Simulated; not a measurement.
# RbCd4As3, revPBE: a self-consistent calculation at fixed positions

Program: an electronic-structure code (development build), plane waves with its own PAW datasets. The cell is a slab in vacuum. It was generated, and needn't be a real material.

## Input

Lengths are in Å, energies in eV and positions fractional. Keys for the starting density, mixing and convergence are left out.

```yaml
crystal:
  lattice:
    - [4.424047, 0.0, 0.0]
    - [2.078709, -12.337263, 0.0]
    - [0.0, 0.0, 13.037484]
  atoms:
    - { symbol: Rb, position: [0.536103, 0.513031, 0.012316] }
    - { symbol: Cd, position: [0.12753, 0.256613, 0.140705] }
    - { symbol: Cd, position: [0.480277, 0.774455, 0.190548] }
    - { symbol: Cd, position: [0.865834, 0.906795, 0.07977] }
    - { symbol: Cd, position: [0.711822, 0.1065, 0.263028] }
    - { symbol: As, position: [0.902035, 0.703866, 0.11078] }
    - { symbol: As, position: [0.608296, 0.339749, 0.249556] }
    - { symbol: As, position: [0.313234, 0.97978, 0.217759] }
kpoints:
  mp_grid: { grid: [4, 2, 1], shift: [0.0, 0.0, 0.0] }
magnetization:
  spin_polarized: false
scf:
  occupations: { method: fermi_dirac }
  lower_state_search: "off"
hamiltonian:
  pseudopotentials: { kind: paw }
  xc: revpbe
basis:
  ecutwfc: 420
```

## Result

- Free energy: -50892.3328 eV per cell, -6361.5416 eV per atom (its zero depends on the PAW datasets)
- Energy extrapolated to zero smearing: -50892.2939 eV per cell
- Valence electrons: 134
- k-points at the start of the run: 6
- Spin: not polarised

Electrons near each atom are the smooth valence density's integral over a sphere (radii in Å: Rb 1.40, Cd 1.40, As 1.40). The spheres may overlap, only waves up to 11 Å⁻¹ are summed, and the values aren't ionic charges.

| Atom | Electrons |
|---|---|
| Rb 1 | 7.45 |
| Cd 2 | 18.60 |
| Cd 3 | 19.00 |
| Cd 4 | 18.67 |
| Cd 5 | 18.64 |
| As 6 | 14.30 |
| As 7 | 13.75 |
| As 8 | 13.98 |

Long-wave Fourier components of the smooth valence density, as its integral over the cell times exp(-iG·r), in electrons:

| h k l | d, Å | Re | Im |
|---|---|---|---|
| 0 0 1 | 13.037 | 57.6 | -101 |
| 0 1 0 | 12.337 | 27.8 | 2.73 |
| 0 1 1 | 8.961 | -0.39 | -10.8 |
| 0 1 -1 | 8.961 | 10.4 | 43.9 |
| 0 0 2 | 6.519 | -41.5 | -62.7 |
| 0 2 0 | 6.169 | -21.0 | 13.0 |
| 0 1 2 | 5.764 | -2.37 | 7.88 |
| 0 1 -2 | 5.764 | -37.9 | 30.9 |
| 0 2 1 | 5.576 | -3.59 | 33.7 |
| 0 2 -1 | 5.576 | -18.2 | -9.09 |
| 0 2 2 | 4.481 | 27.2 | 30.2 |
| 0 2 -2 | 4.481 | -1.89 | -22.7 |
| 1 0 0 | 4.363 | -7.80 | 19.1 |
| 1 1 0 | 4.346 | 0.66 | 1.75 |

This state isn't known to be the ground state.
